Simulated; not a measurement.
# Ca8O8, r2SCAN +U: a self-consistent calculation at fixed positions

Program: an electronic-structure code (development build), plane waves with its own PAW datasets. The cell is a crystal's, with a point defect. It was generated, and needn't be a real material.

## Input

Lengths are in Å, energies in eV and positions fractional. Keys for the starting density, mixing and convergence are left out.

```yaml
crystal:
  lattice:
    - [0.0, 4.87817537, 4.87817537]
    - [4.87817537, 0.0, 4.87817537]
    - [4.87817537, 4.87817537, 0.0]
  atoms:
    - { symbol: Ca, position: [0.0, 0.0, 0.0] }
    - { symbol: Ca, position: [0.008299142, 0.008299142, 0.491700858] }
    - { symbol: Ca, position: [0.008299142, 0.491700858, 0.008299142] }
    - { symbol: Ca, position: [0.008299142, 0.491700858, 0.491700858] }
    - { symbol: Ca, position: [0.491700858, 0.008299142, 0.008299142] }
    - { symbol: Ca, position: [0.491700858, 0.008299142, 0.491700858] }
    - { symbol: Ca, position: [0.491700858, 0.491700858, 0.008299142] }
    - { symbol: Ca, position: [0.5, 0.5, 0.5] }
    - { symbol: O, position: [0.25, 0.25, 0.25] }
    - { symbol: O, position: [0.25, 0.25, 0.75] }
    - { symbol: O, position: [0.25, 0.75, 0.25] }
    - { symbol: O, position: [0.25, 0.75, 0.75] }
    - { symbol: O, position: [0.75, 0.25, 0.25] }
    - { symbol: O, position: [0.75, 0.25, 0.75] }
    - { symbol: O, position: [0.75, 0.75, 0.25] }
    - { symbol: O, position: [0.75, 0.75, 0.75], spin: 1.0 }
kpoints:
  mp_grid: { grid: [3, 3, 3], shift: [0.0, 0.0, 0.0] }
magnetization:
  spin_polarized: true
scf:
  occupations: { method: fermi_dirac, width: 0.0169 }
hamiltonian:
  pseudopotentials: { kind: paw }
  xc: r2scan
  hubbard:
    projectors: all-electron-ortho-atomic
    sites: [{ species: O, l: p, u_eff: 8.81 }]
basis:
  ecutwfc: 500
total_charge: 1
```

## Result

- Free energy: -19144.5252 eV per cell, -1196.5328 eV per atom (its zero depends on the PAW datasets)
- Energy extrapolated to zero smearing: -19144.5252 eV per cell
- Valence electrons: 127
- k-points at the start of the run: 14 (the crystal's symmetry wasn't imposed)
- Spin: collinear
- Total spin moment of the cell: about 1.0 μB

Electrons near each atom are the smooth valence density's integral over a sphere (radii in Å: Ca 1.40, O 0.95). The spheres may overlap, only waves up to 11 Å⁻¹ are summed, and the values aren't ionic charges. The spin moments are the program's own, from other spheres that don't overlap.

| Atom | Electrons | Spin moment, μB |
|---|---|---|
| Ca 1 | 8.48 | 0.00 |
| Ca 2 | 8.48 | 0.00 |
| Ca 3 | 8.48 | 0.00 |
| Ca 4 | 8.47 | 0.01 |
| Ca 5 | 8.47 | 0.01 |
| Ca 6 | 8.48 | 0.00 |
| Ca 7 | 8.48 | 0.00 |
| Ca 8 | 8.48 | 0.00 |
| O 9 | 5.83 | 0.00 |
| O 10 | 5.78 | 0.00 |
| O 11 | 5.78 | 0.00 |
| O 12 | 5.78 | 0.00 |
| O 13 | 5.78 | 0.00 |
| O 14 | 5.78 | 0.00 |
| O 15 | 5.78 | 0.00 |
| O 16 | 5.49 | 0.90 |

Long-wave Fourier components of the smooth valence density, as its integral over the cell times exp(-iG·r), in electrons:

| h k l | d, Å | Re | Im |
|---|---|---|---|
| 0 0 1 | 5.633 | 0.00 | -2.83 |
| 0 1 0 | 5.633 | 0.00 | -2.83 |
| 1 0 0 | 5.633 | 0.00 | -2.83 |
| 1 1 1 | 5.633 | 0.00 | 2.83 |
| 0 1 1 | 4.878 | 0.30 | 0.00 |
| 1 0 1 | 4.878 | 0.46 | 0.00 |
| 1 1 0 | 4.878 | 0.46 | 0.00 |
| 0 1 -1 | 3.449 | -0.28 | 0.00 |
| 1 0 -1 | 3.449 | -0.15 | 0.00 |
| 1 1 2 | 3.449 | -0.15 | 0.00 |
| 1 2 1 | 3.449 | -0.15 | 0.00 |
| 1 -1 0 | 3.449 | -0.15 | 0.00 |
| 2 1 1 | 3.449 | -0.28 | 0.00 |
| 0 1 2 | 2.942 | 0.00 | -0.43 |

This state isn't known to be the ground state.
